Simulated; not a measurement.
# Rh3LuB, r2SCAN: a self-consistent calculation at fixed positions

Program: an electronic-structure code (development build), plane waves with its own PAW datasets. The cell is strained, with displaced atoms. It was generated, and needn't be a real material.

## Input

Lengths are in Å, energies in eV and positions fractional. Keys for the starting density, mixing and convergence are left out.

```yaml
crystal:
  lattice:
    - [4.269565, -0.001014, -0.014385]
    - [-0.001014, 4.169968, -0.015185]
    - [-0.014385, -0.015185, 4.200287]
  atoms:
    - { symbol: Rh, position: [0.002475, 0.487447, 0.486704] }
    - { symbol: Rh, position: [0.496471, 0.988222, 0.494288] }
    - { symbol: Rh, position: [0.501067, 0.495917, 0.015321] }
    - { symbol: Lu, position: [0.016034, 0.996012, 0.988684] }
    - { symbol: B, position: [0.493837, 0.493348, 0.496383] }
kpoints:
  mp_grid: { grid: [4, 4, 4], shift: [0.5, 0.0, 0.5] }
magnetization:
  spin_polarized: false
scf:
  occupations: { method: methfessel_paxton, width: 0.275 }
  lower_state_search: "off"
hamiltonian:
  pseudopotentials: { kind: paw }
  xc: r2scan
basis:
  ecutwfc: 500
```

## Result

- Free energy: -34150.1457 eV per cell, -6830.0291 eV per atom (its zero depends on the PAW datasets)
- Energy extrapolated to zero smearing: -34150.1361 eV per cell
- Valence electrons: 79
- k-points at the start of the run: 32
- Spin: not polarised

Electrons near each atom are the smooth valence density's integral over a sphere (radii in Å: Rh 1.40, Lu 1.40, B 1.15). The spheres may overlap, only waves up to 11 Å⁻¹ are summed, and the values aren't ionic charges.

| Atom | Electrons |
|---|---|
| Rh 1 | 16.41 |
| Rh 2 | 16.46 |
| Rh 3 | 16.46 |
| Lu 4 | 22.90 |
| B 5 | 3.37 |

Long-wave Fourier components of the smooth valence density, as its integral over the cell times exp(-iG·r), in electrons:

| h k l | d, Å | Re | Im |
|---|---|---|---|
| 1 0 0 | 4.269 | 4.76 | -2.55 |
| 0 0 1 | 4.200 | 4.81 | -1.50 |
| 0 1 0 | 4.170 | 4.86 | 0.02 |
| 1 0 -1 | 3.004 | 7.61 | -2.98 |
| 1 0 1 | 2.984 | 7.80 | 0.58 |
| 1 -1 0 | 2.984 | 7.65 | -0.93 |
| 1 1 0 | 2.982 | 7.75 | -2.70 |
| 0 1 -1 | 2.970 | 7.79 | -2.53 |
| 0 1 1 | 2.949 | 7.57 | 3.02 |
| 1 1 -1 | 2.443 | 40.0 | -0.86 |
| 1 -1 1 | 2.433 | 39.9 | -2.21 |
| 1 -1 -1 | 2.432 | 39.5 | -4.62 |
| 1 1 1 | 2.420 | 39.6 | 1.55 |
| 2 0 0 | 2.135 | 35.7 | -2.63 |

This state isn't known to be the ground state.
